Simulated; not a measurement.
# Ce3Pd3Tl3, r2SCAN: a self-consistent calculation at fixed positions

Program: an electronic-structure code (development build), plane waves with its own PAW datasets. The cell is a known structure type with other elements put in, then strained and with its atoms displaced. It was generated, and needn't be a real material.

## Input

Lengths are in Å, energies in eV and positions fractional. Keys for the starting density, mixing and convergence are left out.

```yaml
crystal:
  lattice:
    - [7.888269, 0.001642, 0.003163]
    - [-3.942712, 6.830423, -0.002828]
    - [0.001561, -0.00071, 3.891724]
  atoms:
    - { symbol: Ce, position: [0.592944, 0.996584, 0.516189] }
    - { symbol: Ce, position: [0.420262, 0.411666, 0.534002] }
    - { symbol: Ce, position: [0.011373, 0.597707, 0.473612] }
    - { symbol: Pd, position: [0.990482, 0.985631, 0.482723] }
    - { symbol: Tl, position: [0.24309, 0.001345, 0.033146] }
    - { symbol: Tl, position: [0.742872, 0.751478, 0.97832] }
    - { symbol: Tl, position: [0.99118, 0.221376, 0.043206] }
    - { symbol: Pd, position: [0.299975, 0.681957, 0.988023] }
    - { symbol: Pd, position: [0.669015, 0.33635, 0.031609] }
kpoints:
  mp_grid: { grid: [3, 3, 5], shift: [0.0, 0.0, 0.0] }
magnetization:
  spin_polarized: false
scf:
  occupations: { method: methfessel_paxton, width: 0.035 }
  lower_state_search: standard
hamiltonian:
  pseudopotentials: { kind: paw }
  xc: r2scan
basis:
  ecutwfc: 500
```

## Result

- Free energy: -75106.5963 eV per cell, -8345.1774 eV per atom (its zero depends on the PAW datasets)
- Energy extrapolated to zero smearing: -75106.5967 eV per cell
- Valence electrons: 129
- k-points at the start of the run: 23
- Spin: not polarised

Electrons near each atom are the smooth valence density's integral over a sphere (radii in Å: Ce 1.40, Pd 1.40, Tl 1.40). The spheres may overlap, only waves up to 11 Å⁻¹ are summed, and the values aren't ionic charges.

| Atom | Electrons |
|---|---|
| Ce 1 | 9.28 |
| Ce 2 | 9.26 |
| Ce 3 | 9.33 |
| Pd 4 | 17.56 |
| Tl 5 | 11.51 |
| Tl 6 | 11.50 |
| Tl 7 | 11.49 |
| Pd 8 | 17.40 |
| Pd 9 | 17.32 |

Long-wave Fourier components of the smooth valence density, as its integral over the cell times exp(-iG·r), in electrons:

| h k l | d, Å | Re | Im |
|---|---|---|---|
| 1 0 0 | 6.833 | 7.72 | 0.34 |
| 0 1 0 | 6.831 | 8.06 | 3.14 |
| 1 -1 0 | 6.830 | 2.84 | -3.16 |
| 1 1 0 | 3.945 | 27.6 | -1.19 |
| 2 -1 0 | 3.944 | 21.5 | 12.1 |
| 1 -2 0 | 3.943 | 25.1 | 2.73 |
| 0 0 1 | 3.892 | 20.1 | -5.20 |
| 2 0 0 | 3.416 | -1.75 | -3.66 |
| 0 2 0 | 3.416 | 0.56 | 1.16 |
| 2 -2 0 | 3.415 | 9.72 | -1.41 |
| 1 -1 1 | 3.383 | -18.7 | -0.28 |
| 1 0 1 | 3.382 | -10.6 | -6.52 |
| 0 1 -1 | 3.382 | -6.94 | 1.71 |
| 0 1 1 | 3.381 | -16.8 | -2.60 |

This state isn't known to be the ground state.
